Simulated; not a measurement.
# F6MnRb2Na, PBE: a self-consistent calculation at fixed positions

Program: an electronic-structure code (development build), plane waves with its own PAW datasets. The cell matches entry 1532271 of the Crystallography Open Database, at 0.996 times its volume per atom.

## Input

Lengths are in Å, energies in eV and positions fractional. Keys for the starting density, mixing and convergence are left out.

```yaml
crystal:
  lattice:
    - [0.0, 5.906543, 0.0]
    - [5.906543, 0.0, 0.0]
    - [2.953272, 2.953272, -4.323809]
  atoms:
    - { symbol: F, position: [0.231, 0.231, 0.538] }
    - { symbol: F, position: [0.769, 0.769, 0.462] }
    - { symbol: Mn, position: [0.0, 0.0, 0.0] }
    - { symbol: Rb, position: [0.75, 0.25, 0.5] }
    - { symbol: Rb, position: [0.25, 0.75, 0.5] }
    - { symbol: F, position: [0.221, 0.221, 0.0] }
    - { symbol: F, position: [0.221, 0.779, 0.0] }
    - { symbol: F, position: [0.779, 0.779, 0.0] }
    - { symbol: F, position: [0.779, 0.221, 0.0] }
    - { symbol: Na, position: [0.5, 0.5, 0.0] }
kpoints:
  mp_grid: { grid: [4, 4, 4], shift: [0.0, 0.0, 0.0] }
magnetization:
  spin_polarized: false
scf:
  occupations: { method: fermi_dirac }
  lower_state_search: "off"
hamiltonian:
  pseudopotentials: { kind: paw }
  xc: pbe
basis:
  ecutwfc: 420
```

## Result

- Free energy: -16779.0011 eV per cell, -1677.9001 eV per atom (its zero depends on the PAW datasets)
- Energy extrapolated to zero smearing: -16778.8148 eV per cell
- Valence electrons: 84
- k-points at the start of the run: 13
- Spin: not polarised

Electrons near each atom are the smooth valence density's integral over a sphere (radii in Å: F 0.96, Mn 1.40, Rb 1.40, Na 1.40). The spheres may overlap, only waves up to 11 Å⁻¹ are summed, and the values aren't ionic charges.

| Atom | Electrons |
|---|---|
| F 1 | 6.70 |
| F 2 | 6.70 |
| Mn 3 | 15.76 |
| Rb 4 | 7.47 |
| Rb 5 | 7.47 |
| F 6 | 6.73 |
| F 7 | 6.73 |
| F 8 | 6.73 |
| F 9 | 6.73 |
| Na 10 | 8.35 |

Long-wave Fourier components of the smooth valence density, as the integral over the cell of the density times exp(-iG·r), in electrons:

| h k l | d, Å | Re | Im |
|---|---|---|---|
| 0 1 1 | 4.877 | 11.1 | 0.00 |
| 1 0 1 | 4.877 | 11.1 | 0.00 |
| 0 1 0 | 4.877 | 11.1 | 0.00 |
| 1 0 0 | 4.877 | 11.1 | 0.00 |
| 0 0 1 | 4.324 | 20.6 | 0.00 |
| 1 1 1 | 4.177 | 21.1 | 0.00 |
| 1 -1 0 | 4.177 | 21.1 | 0.00 |
| 1 1 2 | 3.004 | 15.2 | 0.00 |
| 1 -1 -1 | 3.004 | 15.2 | 0.00 |
| 1 1 0 | 3.004 | 15.2 | 0.00 |
| 1 -1 1 | 3.004 | 15.2 | 0.00 |
| 0 2 1 | 2.953 | 15.4 | 0.00 |
| 2 0 1 | 2.953 | 15.4 | 0.00 |
| 0 1 2 | 2.591 | 3.20 | 0.00 |

This state isn't known to be the ground state. Spin polarisation was switched off, and a magnetic state may lie much lower.
